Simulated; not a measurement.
# DyCl2, PBEsol +U with spin-orbit coupling: a self-consistent calculation at fixed positions

Program: an electronic-structure code (development build), plane waves with its own PAW datasets. The cell is a known structure type with other elements put in, at an estimated volume. It was generated, and needn't be a real material.

## Input

Lengths are in Å, energies in eV and positions fractional. Keys for the starting density, mixing and convergence are left out.

```yaml
crystal:
  lattice:
    - [0.0, 3.39154246, 3.39154246]
    - [3.39154246, 0.0, 3.39154246]
    - [3.39154246, 3.39154246, 0.0]
  atoms:
    - { symbol: Dy, position: [0.0, 0.0, 0.0] }
    - { symbol: Cl, position: [0.25, 0.25, 0.25] }
    - { symbol: Cl, position: [0.75, 0.75, 0.75] }
kpoints:
  mp_grid: { grid: [5, 5, 5], shift: [0.0, 0.0, 0.0] }
magnetization:
  noncollinear: true
  spin_orbit: true
scf:
  occupations: { method: fermi_dirac }
hamiltonian:
  pseudopotentials: { kind: paw_fr }
  xc: pbesol
  hubbard:
    projectors: all-electron-ortho-atomic
    sites: [{ species: Dy, l: f, u_eff: 2.29 }]
basis:
  ecutwfc: 420
```

## Result

- Free energy: -12633.4956 eV per cell, -4211.1652 eV per atom (its zero depends on the PAW datasets)
- Energy extrapolated to zero smearing: -12633.4945 eV per cell
- Valence electrons: 34
- k-points at the start of the run: 10
- Spin: spinor wavefunctions, with every site's spin moment under 0.01 μB

Electrons near each atom are the smooth valence density's integral over a sphere (radii in Å: Dy 1.40, Cl 1.28). The spheres may overlap, only waves up to 11 Å⁻¹ are summed, and the values aren't ionic charges.

| Atom | Electrons |
|---|---|
| Dy 1 | 17.88 |
| Cl 2 | 6.25 |
| Cl 3 | 6.25 |

Eigenvalues of the Hubbard occupation matrices (spin and orbital together):

- Dy 1 4f: 0.00 0.00 0.01 0.01 0.99 0.99 0.99 0.99 1.00 1.00 1.00 1.00 1.00 1.00

Long-wave Fourier components of the smooth valence density, as the integral over the cell of the density times exp(-iG·r), in electrons:

| h k l | d, Å | Re | Im |
|---|---|---|---|
| 0 0 1 | 3.916 | 14.9 | 0.00 |
| 0 1 0 | 3.916 | 14.9 | 0.00 |
| 1 0 0 | 3.916 | 14.9 | 0.00 |
| 1 1 1 | 3.916 | 14.9 | 0.00 |
| 0 1 1 | 3.392 | 5.55 | 0.00 |
| 1 0 1 | 3.392 | 5.55 | 0.00 |
| 1 1 0 | 3.392 | 5.55 | 0.00 |
| 0 1 -1 | 2.398 | 15.4 | 0.00 |
| 1 0 -1 | 2.398 | 15.4 | 0.00 |
| 1 1 2 | 2.398 | 15.4 | 0.00 |
| 1 2 1 | 2.398 | 15.4 | 0.00 |
| 1 -1 0 | 2.398 | 15.4 | 0.00 |
| 2 1 1 | 2.398 | 15.4 | 0.00 |
| 0 1 2 | 2.045 | 9.05 | 0.00 |

A later search on this cell and these settings reached a state 849 meV per atom lower, so the state above isn't the ground state. An open f shell has many self-consistent states, and a run often ends in a higher one.
